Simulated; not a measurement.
# Co4Ti2, r2SCAN +U: a self-consistent calculation at fixed positions

Program: an electronic-structure code (development build), plane waves with its own PAW datasets. The cell matches entry 1525441 of the Crystallography Open Database, at 1.018 times its volume per atom.

## Input

Lengths are in Å, energies in eV and positions fractional. Keys for the starting density, mixing and convergence are left out.

```yaml
crystal:
  lattice:
    - [0.0, 3.372367, 3.372367]
    - [3.372367, 0.0, 3.372367]
    - [3.372367, 3.372367, 0.0]
  atoms:
    - { symbol: Co, position: [0.625, 0.625, 0.625] }
    - { symbol: Co, position: [0.125, 0.625, 0.625] }
    - { symbol: Co, position: [0.625, 0.625, 0.125] }
    - { symbol: Co, position: [0.625, 0.125, 0.625] }
    - { symbol: Ti, position: [0.0, 0.0, 0.0] }
    - { symbol: Ti, position: [0.25, 0.25, 0.25] }
kpoints:
  mp_grid: { grid: [5, 5, 5], shift: [0.0, 0.0, 0.0] }
magnetization:
  spin_polarized: false
scf:
  occupations: { method: fermi_dirac }
  lower_state_search: "off"
hamiltonian:
  pseudopotentials: { kind: paw }
  xc: r2scan
  hubbard:
    projectors: all-electron-ortho-atomic
    sites:
      - { species: Co, l: d, u_eff: 6.25 }
      - { species: Ti, l: d, u_eff: 6.84 }
basis:
  ecutwfc: 500
```

## Result

- Free energy: -25503.3185 eV per cell, -4250.5531 eV per atom (its zero depends on the PAW datasets)
- Energy extrapolated to zero smearing: -25503.2094 eV per cell
- Valence electrons: 92
- k-points at the start of the run: 10
- Spin: not polarised

Electrons near each atom are the smooth valence density's integral over a sphere (radii in Å: Co 1.39, Ti 1.40). The spheres may overlap, only waves up to 11 Å⁻¹ are summed, and the values aren't ionic charges.

| Atom | Electrons |
|---|---|
| Co 1 | 17.09 |
| Co 2 | 17.09 |
| Co 3 | 17.09 |
| Co 4 | 17.09 |
| Ti 5 | 10.73 |
| Ti 6 | 10.73 |

Eigenvalues of the Hubbard occupation matrices (for one spin):

- Co 1 3d: 0.72 0.73 0.73 0.93 0.93
- Co 2 3d: 0.72 0.73 0.73 0.93 0.93
- Co 3 3d: 0.72 0.73 0.73 0.93 0.93
- Co 4 3d: 0.72 0.73 0.73 0.93 0.93
- Ti 5 3d: 0.09 0.09 0.09 0.51 0.51
- Ti 6 3d: 0.09 0.09 0.09 0.51 0.51

Long-wave Fourier components of the smooth valence density, as its integral over the cell times exp(-iG·r), in electrons:

| h k l | d, Å | Re | Im |
|---|---|---|---|
| 0 0 1 | 3.894 | -11.5 | 11.5 |
| 0 1 0 | 3.894 | -11.5 | 11.5 |
| 1 0 0 | 3.894 | -11.5 | 11.5 |
| 1 1 1 | 3.894 | -11.5 | -11.5 |
| 0 1 -1 | 2.385 | 11.5 | 0.00 |
| 1 0 -1 | 2.385 | 11.5 | 0.00 |
| 1 1 2 | 2.385 | 11.5 | 0.00 |
| 1 2 1 | 2.385 | 11.5 | 0.00 |
| 1 -1 0 | 2.385 | 11.5 | 0.00 |
| 2 1 1 | 2.385 | 11.5 | 0.00 |
| 0 1 2 | 2.034 | 18.7 | 18.7 |
| 0 2 1 | 2.034 | 18.7 | 18.7 |
| 1 0 2 | 2.034 | 18.7 | 18.7 |
| 1 -1 1 | 2.034 | 18.7 | -18.7 |

A later search on this cell and these settings reached a state 301 meV per atom lower, so the state above isn't the ground state.
